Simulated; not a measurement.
# Cr8Ta4, PBE: a self-consistent calculation at fixed positions

Program: an electronic-structure code (development build), plane waves with its own PAW datasets. The cell is strained, with displaced atoms. It was generated, and needn't be a real material.

## Input

Lengths are in Å, energies in eV and positions fractional. Keys for the starting density, mixing and convergence are left out.

```yaml
crystal:
  lattice:
    - [4.819733, 0.0222, -0.081782]
    - [-2.390641, 4.32677, 0.036425]
    - [-0.133874, -0.008443, 8.106071]
  atoms:
    - { symbol: Cr, position: [0.833893, 0.66488, 0.245289] }
    - { symbol: Cr, position: [0.18229, 0.826081, 0.748654] }
    - { symbol: Cr, position: [0.33571, 0.175157, 0.248612] }
    - { symbol: Cr, position: [0.162177, 0.334324, 0.754361] }
    - { symbol: Cr, position: [0.832122, 0.172229, 0.2527] }
    - { symbol: Cr, position: [0.668511, 0.838779, 0.750125] }
    - { symbol: Ta, position: [0.335093, 0.674963, 0.060454] }
    - { symbol: Ta, position: [0.655145, 0.321558, 0.558039] }
    - { symbol: Ta, position: [0.325564, 0.663709, 0.434951] }
    - { symbol: Ta, position: [0.669094, 0.328404, 0.931803] }
    - { symbol: Cr, position: [0.005648, 0.012331, 0.003044] }
    - { symbol: Cr, position: [0.9972, 9.5e-05, 0.501709] }
kpoints:
  mp_grid: { grid: [4, 4, 3], shift: [0.5, 0.0, 0.0] }
magnetization:
  spin_polarized: false
scf:
  occupations: { method: fermi_dirac }
  lower_state_search: "off"
hamiltonian:
  pseudopotentials: { kind: paw }
  xc: pbe
basis:
  ecutwfc: 420
```

## Result

- Free energy: -66752.1979 eV per cell, -5562.6832 eV per atom (its zero depends on the PAW datasets)
- Energy extrapolated to zero smearing: -66752.0097 eV per cell
- Valence electrons: 164
- k-points at the start of the run: 24
- Spin: not polarised

Electrons near each atom are the smooth valence density's integral over a sphere (radii in Å: Cr 1.40, Ta 1.40). The spheres may overlap, only waves up to 11 Å⁻¹ are summed, and the values aren't ionic charges.

| Atom | Electrons |
|---|---|
| Cr 1 | 13.90 |
| Cr 2 | 13.95 |
| Cr 3 | 13.96 |
| Cr 4 | 13.93 |
| Cr 5 | 13.96 |
| Cr 6 | 13.95 |
| Ta 7 | 11.20 |
| Ta 8 | 11.19 |
| Ta 9 | 11.19 |
| Ta 10 | 11.20 |
| Cr 11 | 13.92 |
| Cr 12 | 13.89 |

Long-wave Fourier components of the smooth valence density, as its integral over the cell times exp(-iG·r), in electrons:

| h k l | d, Å | Re | Im |
|---|---|---|---|
| 0 0 1 | 8.103 | 0.38 | -0.06 |
| 0 1 0 | 4.338 | 15.8 | -1.68 |
| 1 0 0 | 4.228 | 14.9 | -0.82 |
| 1 -1 0 | 4.196 | 12.8 | 1.69 |
| 0 0 2 | 4.051 | -19.8 | 0.45 |
| 0 1 -1 | 3.827 | 7.82 | -0.99 |
| 0 1 1 | 3.821 | -8.21 | 0.75 |
| 1 0 -1 | 3.796 | -7.62 | 0.38 |
| 1 -1 -1 | 3.770 | 9.26 | 2.17 |
| 1 0 1 | 3.703 | 8.33 | -1.12 |
| 1 -1 1 | 3.684 | -8.86 | -1.22 |
| 1 0 -2 | 2.970 | 0.84 | -0.06 |
| 0 1 -2 | 2.963 | 0.27 | 0.92 |
| 0 1 2 | 2.958 | 3.30 | -1.84 |

This state isn't known to be the ground state.
